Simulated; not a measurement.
# CuO2Ca2Cl2, r2SCAN: a self-consistent calculation at fixed positions

Program: an electronic-structure code (development build), plane waves with its own PAW datasets. The cell is strained, with displaced atoms. It was generated, and needn't be a real material.

## Input

Lengths are in Å, energies in eV and positions fractional. Keys for the starting density, mixing and convergence are left out.

```yaml
crystal:
  lattice:
    - [-0.023309, 3.904039, 0.041946]
    - [3.975532, -0.023309, 0.007445]
    - [1.961692, 1.859126, -7.627152]
  atoms:
    - { symbol: Cu, position: [0.03519, 0.01588, 0.981322], spin: 0.48 }
    - { symbol: O, position: [0.511602, 0.999657, 0.006619] }
    - { symbol: O, position: [0.001051, 0.503858, 0.994274] }
    - { symbol: Ca, position: [0.439923, 0.432032, 0.178142] }
    - { symbol: Ca, position: [0.593978, 0.601462, 0.823689] }
    - { symbol: Cl, position: [0.147943, 0.194734, 0.636869] }
    - { symbol: Cl, position: [0.847604, 0.850647, 0.37694] }
kpoints:
  mp_grid: { grid: [5, 5, 3], shift: [0.0, 0.5, 0.0] }
magnetization:
  spin_polarized: true
scf:
  occupations: { method: fermi_dirac }
  lower_state_search: "off"
hamiltonian:
  pseudopotentials: { kind: paw }
  xc: r2scan
basis:
  ecutwfc: 500
```

## Result

- Free energy: -13588.9733 eV per cell, -1941.2819 eV per atom (its zero depends on the PAW datasets)
- Valence electrons: 65
- Spin: collinear
- Total spin moment of the cell: about 0.2 μB

Electrons near each atom are the smooth valence density's integral over a sphere (radii in Å: Cu 1.40, O 0.95, Ca 1.40, Cl 1.28). The spheres may overlap, only waves up to 11 Å⁻¹ are summed, and the values aren't ionic charges. The spin moments are the program's own, from other spheres that don't overlap.

| Atom | Electrons | Spin moment, μB |
|---|---|---|
| Cu 1 | 19.02 | 0.17 |
| O 2 | 5.74 | 0.03 |
| O 3 | 5.74 | 0.02 |
| Ca 4 | 8.51 | 0.00 |
| Ca 5 | 8.51 | 0.00 |
| Cl 6 | 6.23 | 0.01 |
| Cl 7 | 6.21 | 0.01 |

Long-wave Fourier components of the smooth valence density, as the integral over the cell of the density times exp(-iG·r), in electrons:

| h k l | d, Å | Re | Im |
|---|---|---|---|
| 0 0 1 | 7.651 | 28.6 | 2.40 |
| 0 1 0 | 3.851 | 8.73 | -0.84 |
| 0 1 1 | 3.844 | 7.73 | 0.66 |
| 0 0 2 | 3.825 | 17.0 | 3.79 |
| 1 0 0 | 3.802 | 9.22 | -1.78 |
| 1 0 1 | 3.763 | 6.87 | 0.24 |
| 0 1 -1 | 3.141 | 7.89 | -2.03 |
| 1 0 -1 | 3.132 | 6.65 | -5.42 |
| 0 1 2 | 3.129 | 9.20 | 2.81 |
| 1 0 2 | 3.068 | 10.3 | 1.46 |
| 1 -1 0 | 2.802 | 22.0 | -0.50 |
| 1 1 1 | 2.769 | 21.1 | -5.63 |
| 1 -1 -1 | 2.642 | 6.64 | -3.65 |
| 1 -1 1 | 2.620 | 5.06 | -0.31 |

This state isn't known to be the ground state.
